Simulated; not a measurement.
# NbP, r2SCAN: a self-consistent calculation at fixed positions

Program: an electronic-structure code (development build), plane waves with its own PAW datasets. The cell is a known structure type with other elements put in, then strained and with its atoms displaced. It was generated, and needn't be a real material.

## Input

Lengths are in Å, energies in eV and positions fractional. Keys for the starting density, mixing and convergence are left out.

```yaml
crystal:
  lattice:
    - [-0.039484, 2.630729, 2.685349]
    - [2.691549, -0.052396, 2.698262]
    - [2.676054, 2.628147, -0.036901]
  atoms:
    - { symbol: Nb, position: [0.032979, 0.963762, 0.038228] }
    - { symbol: P, position: [0.497032, 0.473234, 0.498259] }
kpoints:
  mp_grid: { grid: [6, 6, 6], shift: [0.0, 0.0, 0.0] }
magnetization:
  spin_polarized: false
scf:
  occupations: { method: gaussian, width: 0.1481 }
  lower_state_search: "off"
hamiltonian:
  pseudopotentials: { kind: paw }
  xc: r2scan
basis:
  ecutwfc: 500
```

## Result

- Free energy: -5323.6102 eV per cell, -2661.8051 eV per atom (its zero depends on the PAW datasets)
- Energy extrapolated to zero smearing: -5323.5945 eV per cell
- Valence electrons: 18
- k-points at the start of the run: 112
- Spin: not polarised

Electrons near each atom are the smooth valence density's integral over a sphere (radii in Å: Nb 1.40, P 1.39). The spheres may overlap, only waves up to 11 Å⁻¹ are summed, and the values aren't ionic charges.

| Atom | Electrons |
|---|---|
| Nb 1 | 11.13 |
| P 2 | 4.74 |

Long-wave Fourier components of the smooth valence density, as its integral over the cell times exp(-iG·r), in electrons:

| h k l | d, Å | Re | Im |
|---|---|---|---|
| 0 1 0 | 3.137 | 4.89 | 1.27 |
| 1 0 0 | 3.116 | 4.88 | -1.52 |
| 0 0 1 | 3.112 | 4.82 | -1.73 |
| 1 1 1 | 3.056 | 4.85 | -1.94 |
| 1 1 0 | 2.710 | 7.29 | 0.38 |
| 0 1 1 | 2.703 | 7.26 | 0.17 |
| 1 0 1 | 2.655 | 6.45 | -2.46 |
| 1 0 -1 | 1.923 | 3.63 | 0.11 |
| 0 1 -1 | 1.914 | 3.19 | 1.53 |
| 1 -1 0 | 1.914 | 3.23 | -1.42 |
| 1 2 1 | 1.905 | 3.54 | 0.11 |
| 2 1 1 | 1.879 | 3.11 | -1.30 |
| 1 1 2 | 1.875 | 3.04 | -1.39 |
| 1 1 -1 | 1.640 | 2.43 | 0.71 |

This state isn't known to be the ground state.
